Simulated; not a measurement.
# HgEu, a composed functional: a self-consistent calculation at fixed positions

Program: an electronic-structure code (development build), plane waves with its own PAW datasets. The cell matches entry 1524578 of the Crystallography Open Database, at 1.046 times its volume per atom.

## Input

Lengths are in Å, energies in eV and positions fractional. Keys for the starting density, mixing and convergence are left out.

```yaml
crystal:
  lattice:
    - [3.93883, 0.0, 0.0]
    - [0.0, 3.93883, 0.0]
    - [0.0, 0.0, 3.93883]
  atoms:
    - { symbol: Hg, position: [0.5, 0.5, 0.5] }
    - { symbol: Eu, position: [0.0, 0.0, 0.0], spin: 7.0 }
kpoints:
  mp_grid: { grid: [3, 3, 3], shift: [0, 0, 0] }
magnetization:
  spin_polarized: true
scf:
  occupations: { method: gaussian, width: 0.0554 }
  lower_state_search: full
hamiltonian:
  pseudopotentials: { kind: paw }
  xc: { preset: r2scan0, exx: 0.142 }
basis:
  ecutwfc: 500
```

## Result

- Free energy: -22606.1369 eV per cell, -11303.0685 eV per atom (its zero depends on the PAW datasets)
- Energy extrapolated to zero smearing: -22606.1369 eV per cell
- Valence electrons: 37
- Spin: collinear
- Total spin moment of the cell: about 8.4 μB

Electrons near each atom are the smooth valence density's integral over a sphere (radii in Å: Hg 1.40, Eu 1.40). The spheres may overlap, only waves up to 11 Å⁻¹ are summed, and the values aren't ionic charges. The spin moments are the program's own, from other spheres that don't overlap.

| Atom | Electrons | Spin moment, μB |
|---|---|---|
| Hg 1 | 18.62 | 0.33 |
| Eu 2 | 14.82 | 7.23 |

Long-wave Fourier components of the smooth valence density, as its integral over the cell times exp(-iG·r), in electrons:

| h k l | d, Å | Re | Im |
|---|---|---|---|
| 0 0 1 | 3.939 | -3.22 | 0.00 |
| 0 1 0 | 3.939 | -3.23 | 0.00 |
| 1 0 0 | 3.939 | -3.22 | 0.00 |
| 0 1 1 | 2.785 | 20.8 | 0.00 |
| 0 1 -1 | 2.785 | 20.8 | 0.00 |
| 1 0 1 | 2.785 | 20.9 | 0.00 |
| 1 0 -1 | 2.785 | 20.8 | 0.00 |
| 1 1 0 | 2.785 | 20.8 | 0.00 |
| 1 -1 0 | 2.785 | 20.8 | 0.00 |
| 1 1 1 | 2.274 | -1.89 | 0.00 |
| 1 1 -1 | 2.274 | -1.88 | 0.00 |
| 1 -1 1 | 2.274 | -1.89 | 0.00 |
| 1 -1 -1 | 2.274 | -1.88 | 0.00 |
| 0 0 2 | 1.969 | 13.5 | 0.00 |

This state isn't known to be the ground state.
